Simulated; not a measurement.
# ScAl3, r2SCAN: a self-consistent calculation at fixed positions

Program: an electronic-structure code (development build), plane waves with its own PAW datasets. The cell is a known structure type with other elements put in, then strained and with its atoms displaced. It was generated, and needn't be a real material.

## Input

Lengths are in Å, energies in eV and positions fractional. Keys for the starting density, mixing and convergence are left out.

```yaml
crystal:
  lattice:
    - [-0.000911, 3.918698, 0.003355]
    - [3.919823, -0.000911, -0.006356]
    - [1.966521, 1.955164, -4.352868]
  atoms:
    - { symbol: Sc, position: [0.514698, 0.483694, 0.957904] }
    - { symbol: Al, position: [0.021234, 0.947873, 0.975685] }
    - { symbol: Al, position: [0.777495, 0.233593, 0.475918] }
    - { symbol: Al, position: [0.233009, 0.759442, 0.504143] }
kpoints:
  mp_grid: { grid: [5, 5, 4], shift: [0.5, 0.0, 0.5] }
magnetization:
  spin_polarized: false
scf:
  occupations: { method: fermi_dirac }
  lower_state_search: "off"
hamiltonian:
  pseudopotentials: { kind: paw }
  xc: r2scan
basis:
  ecutwfc: 500
```

## Result

- Free energy: -3762.9779 eV per cell, -940.7445 eV per atom (its zero depends on the PAW datasets)
- Energy extrapolated to zero smearing: -3762.9439 eV per cell
- Valence electrons: 20
- k-points at the start of the run: 50
- Spin: not polarised

Electrons near each atom are the smooth valence density's integral over a sphere (radii in Å: Sc 1.40, Al 1.40). The spheres may overlap, only waves up to 11 Å⁻¹ are summed, and the values aren't ionic charges.

| Atom | Electrons |
|---|---|
| Sc 1 | 9.80 |
| Al 2 | 2.21 |
| Al 3 | 2.22 |
| Al 4 | 2.25 |

Long-wave Fourier components of the smooth valence density, as its integral over the cell times exp(-iG·r), in electrons:

| h k l | d, Å | Re | Im |
|---|---|---|---|
| 0 0 1 | 4.351 | 6.52 | 2.22 |
| 0 1 1 | 3.578 | -6.33 | -2.21 |
| 1 0 0 | 3.575 | -6.03 | 0.53 |
| 1 0 1 | 3.571 | -6.34 | -1.25 |
| 0 1 0 | 3.570 | -6.19 | -0.43 |
| 1 -1 0 | 2.772 | 5.39 | -1.26 |
| 1 1 1 | 2.771 | 5.26 | 1.68 |
| 1 -1 -1 | 2.342 | 4.40 | -2.18 |
| 1 1 2 | 2.338 | 4.23 | 2.52 |
| 1 1 0 | 2.336 | 4.88 | 0.05 |
| 0 1 2 | 2.335 | -3.96 | -2.89 |
| 1 -1 1 | 2.334 | 4.87 | 0.33 |
| 1 0 -1 | 2.333 | -4.61 | 1.70 |
| 1 0 2 | 2.330 | -4.45 | -2.06 |

This state isn't known to be the ground state.
